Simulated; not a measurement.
# Tm2As4, PBE: a self-consistent calculation at fixed positions

Program: an electronic-structure code (development build), plane waves with its own PAW datasets. The cell is a known structure type with other elements put in, then strained and with its atoms displaced. It was generated, and needn't be a real material.

## Input

Lengths are in Å, energies in eV and positions fractional. Keys for the starting density, mixing and convergence are left out.

```yaml
crystal:
  lattice:
    - [0.001083, 3.515977, 0.011858]
    - [4.764252, -1.756501, -0.029516]
    - [-0.753321, 1.733568, -7.143983]
  atoms:
    - { symbol: Tm, position: [0.82142, 0.383764, 0.692296] }
    - { symbol: Tm, position: [0.197163, 0.629209, 0.306245] }
    - { symbol: As, position: [0.178977, 0.255201, 0.968545] }
    - { symbol: As, position: [0.890841, 0.73848, 0.034357] }
    - { symbol: As, position: [0.582091, 0.782299, 0.607184] }
    - { symbol: As, position: [0.405493, 0.195772, 0.389343] }
kpoints:
  mp_grid: { grid: [6, 4, 3], shift: [0.5, 0.5, 0.5] }
magnetization:
  spin_polarized: false
scf:
  occupations: { method: fermi_dirac }
  lower_state_search: "off"
hamiltonian:
  pseudopotentials: { kind: paw }
  xc: pbe
basis:
  ecutwfc: 420
```

## Result

- Free energy: -45248.6667 eV per cell, -7541.4444 eV per atom (its zero depends on the PAW datasets)
- Energy extrapolated to zero smearing: -45248.3521 eV per cell
- Valence electrons: 106
- k-points at the start of the run: 36
- Spin: not polarised

Electrons near each atom are the smooth valence density's integral over a sphere (radii in Å: Tm 1.40, As 1.40). The spheres may overlap, only waves up to 11 Å⁻¹ are summed, and the values aren't ionic charges.

| Atom | Electrons |
|---|---|
| Tm 1 | 21.18 |
| Tm 2 | 21.19 |
| As 3 | 14.03 |
| As 4 | 14.06 |
| As 5 | 14.14 |
| As 6 | 14.08 |

Long-wave Fourier components of the smooth valence density, as its integral over the cell times exp(-iG·r), in electrons:

| h k l | d, Å | Re | Im |
|---|---|---|---|
| 0 0 1 | 7.153 | -9.22 | -0.55 |
| 0 1 0 | 4.741 | -22.2 | 1.59 |
| 0 1 -1 | 4.147 | -11.3 | 1.05 |
| 0 1 1 | 3.782 | 16.8 | -2.64 |
| 0 0 2 | 3.577 | -1.29 | -0.52 |
| 1 0 0 | 3.242 | 7.25 | -4.28 |
| 1 -1 1 | 3.233 | 17.7 | -3.07 |
| 1 -1 0 | 3.193 | -8.79 | -3.38 |
| 1 0 1 | 3.184 | -10.2 | -1.53 |
| 0 1 -2 | 3.003 | 4.44 | -2.77 |
| 1 0 -1 | 2.765 | 48.9 | -2.55 |
| 1 -1 2 | 2.749 | 39.4 | -2.28 |
| 0 1 2 | 2.727 | 27.8 | 1.67 |
| 1 -1 -1 | 2.676 | 21.4 | -3.97 |

This state isn't known to be the ground state.
